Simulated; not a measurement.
# S4Tl2Ni4, a composed functional: a self-consistent calculation at fixed positions

Program: an electronic-structure code (development build), plane waves with its own PAW datasets. The cell is a slab in vacuum. It was generated, and needn't be a real material.

## Input

Lengths are in Å, energies in eV and positions fractional. Keys for the starting density, mixing and convergence are left out.

```yaml
crystal:
  lattice:
    - [5.373775, 0.0, 0.0]
    - [0.400166, -6.937177, 0.0]
    - [0.0, 0.0, 20.92580593]
  atoms:
    - { symbol: S, position: [0.248893, 0.307255, 0.40619702] }
    - { symbol: S, position: [0.742721, 0.434081, 0.52383808] }
    - { symbol: S, position: [0.244282, 0.825352, 0.46929167] }
    - { symbol: S, position: [0.731779, 0.950236, 0.59380298] }
    - { symbol: Tl, position: [0.751454, 0.065719, 0.44232461] }
    - { symbol: Tl, position: [0.24024, 0.19862, 0.56028292] }
    - { symbol: Ni, position: [0.494239, 0.569049, 0.43809127] }
    - { symbol: Ni, position: [0.976261, 0.696011, 0.55486936] }
    - { symbol: Ni, position: [0.994895, 0.565814, 0.43992878] }
    - { symbol: Ni, position: [0.490428, 0.694818, 0.55904392] }
kpoints:
  mp_grid: { grid: [4, 3, 1], shift: [0.0, 0.5, 0.0] }
magnetization:
  spin_polarized: false
scf:
  occupations: { method: fermi_dirac }
  lower_state_search: "off"
hamiltonian:
  pseudopotentials: { kind: paw }
  xc: { exchange: { b88: 0.74, rpbe: 0.26 }, correlation: lda }
efield:
  axis: 3
  dipole_correction: true
basis:
  ecutwfc: 420
```

## Result

- Free energy: -50352.1020 eV per cell, -5035.2102 eV per atom (its zero depends on the PAW datasets)
- Energy extrapolated to zero smearing: -50351.8681 eV per cell
- Valence electrons: 122
- k-points at the start of the run: 7
- Spin: not polarised

Electrons near each atom are the smooth valence density's integral over a sphere (radii in Å: S 1.32, Tl 1.40, Ni 1.38). The spheres may overlap, only waves up to 11 Å⁻¹ are summed, and the values aren't ionic charges.

| Atom | Electrons |
|---|---|
| S 1 | 5.21 |
| S 2 | 5.35 |
| S 3 | 5.34 |
| S 4 | 5.23 |
| Tl 5 | 11.18 |
| Tl 6 | 11.17 |
| Ni 7 | 17.48 |
| Ni 8 | 17.48 |
| Ni 9 | 17.47 |
| Ni 10 | 17.44 |

Long-wave Fourier components of the smooth valence density, as its integral over the cell times exp(-iG·r), in electrons:

| h k l | d, Å | Re | Im |
|---|---|---|---|
| 0 0 1 | 20.926 | -112 | -0.90 |
| 0 0 2 | 10.463 | 84.3 | 1.48 |
| 0 0 3 | 6.975 | -46.8 | -1.50 |
| 0 1 0 | 6.937 | -27.5 | 29.8 |
| 0 1 1 | 6.585 | 19.9 | -20.4 |
| 0 1 -1 | 6.585 | 32.1 | -36.1 |
| 0 1 2 | 5.782 | -11.0 | 10.4 |
| 0 1 -2 | 5.782 | -31.7 | 36.9 |
| 1 0 0 | 5.365 | 0.03 | 1.37 |
| 0 0 4 | 5.231 | 8.13 | 0.88 |
| 1 0 1 | 5.197 | -0.23 | -1.85 |
| 1 0 -1 | 5.197 | -0.35 | -0.94 |
| 0 1 3 | 4.919 | 2.02 | -1.36 |
| 0 1 -3 | 4.919 | 26.0 | -31.0 |

This state isn't known to be the ground state.
